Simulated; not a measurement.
# Cu4O2, a composed functional: a self-consistent calculation at fixed positions

Program: an electronic-structure code (development build), plane waves with its own PAW datasets. The cell is strained, with displaced atoms. It was generated, and needn't be a real material.

## Input

Lengths are in Å, energies in eV and positions fractional. Keys for the starting density, mixing and convergence are left out.

```yaml
crystal:
  lattice:
    - [4.170548, 0.044134, 0.015886]
    - [0.044134, 4.220799, -0.009381]
    - [0.015886, -0.009381, 4.208305]
  atoms:
    - { symbol: Cu, position: [0.237827, 0.245461, 0.230824], spin: 1.0 }
    - { symbol: Cu, position: [0.749026, 0.784879, 0.230838], spin: 1.0 }
    - { symbol: Cu, position: [0.262188, 0.728389, 0.781777], spin: 1.0 }
    - { symbol: Cu, position: [0.705692, 0.255752, 0.741975], spin: 1.0 }
    - { symbol: O, position: [0.0285, 0.013009, 0.970908], spin: 0.0 }
    - { symbol: O, position: [0.488616, 0.480566, 0.519286], spin: 0.0 }
kpoints:
  mp_grid: { grid: [3, 3, 3], shift: [0, 0, 0] }
magnetization:
  spin_polarized: true
scf:
  occupations: { method: fermi_dirac, width: 0.033 }
hamiltonian:
  pseudopotentials: { kind: paw }
  xc:
    exchange: pbe
    correlation: pbe
    exx: { coeff: 0.15, omega: 0.146 }
total_charge: -2
basis:
  ecutwfc: 420
```

## Result

The hybrid ran on the mesh above. Its free energy and density were then corrected to a 4×4×4 mesh, by adding the change that a PBE run showed between the two meshes.

- Free energy: -27602.2465 eV per cell, -4600.3744 eV per atom (its zero depends on the PAW datasets)
- Valence electrons: 90
- k-points at the start of the run: 14
- Spin: collinear
- Total spin moment of the cell: about 0.1 μB

Electrons near each atom are the smooth valence density's integral over a sphere (radii in Å: Cu 1.40, O 0.95). The spheres may overlap, only waves up to 11 Å⁻¹ are summed, and the values aren't ionic charges. The spin moments are the program's own, from other spheres that don't overlap.

| Atom | Electrons | Spin moment, μB |
|---|---|---|
| Cu 1 | 19.56 | 0.00 |
| Cu 2 | 19.01 | 0.01 |
| Cu 3 | 19.92 | 0.00 |
| Cu 4 | 19.96 | 0.02 |
| O 5 | 6.00 | 0.01 |
| O 6 | 6.02 | 0.01 |

Long-wave Fourier components of the smooth valence density, as its integral over the cell times exp(-iG·r), in electrons:

| h k l | d, Å | Re | Im |
|---|---|---|---|
| 0 1 0 | 4.220 | 1.24 | -1.51 |
| 0 0 1 | 4.208 | 6.35 | 1.37 |
| 1 0 0 | 4.170 | -4.73 | -1.76 |
| 1 1 0 | 2.998 | 8.51 | 5.62 |
| 0 1 -1 | 2.987 | 8.48 | 9.47 |
| 1 0 1 | 2.973 | 9.20 | -9.86 |
| 0 1 1 | 2.973 | 8.86 | -2.00 |
| 1 0 -1 | 2.951 | 8.14 | 1.76 |
| 1 -1 0 | 2.935 | 9.35 | 1.88 |
| 1 1 1 | 2.444 | -3.70 | 50.9 |
| 1 1 -1 | 2.439 | 1.14 | -53.8 |
| 1 -1 1 | 2.417 | 6.16 | -48.3 |
| 1 -1 -1 | 2.398 | -3.77 | 50.1 |
| 0 2 0 | 2.110 | -39.7 | 2.31 |

This state isn't known to be the ground state.
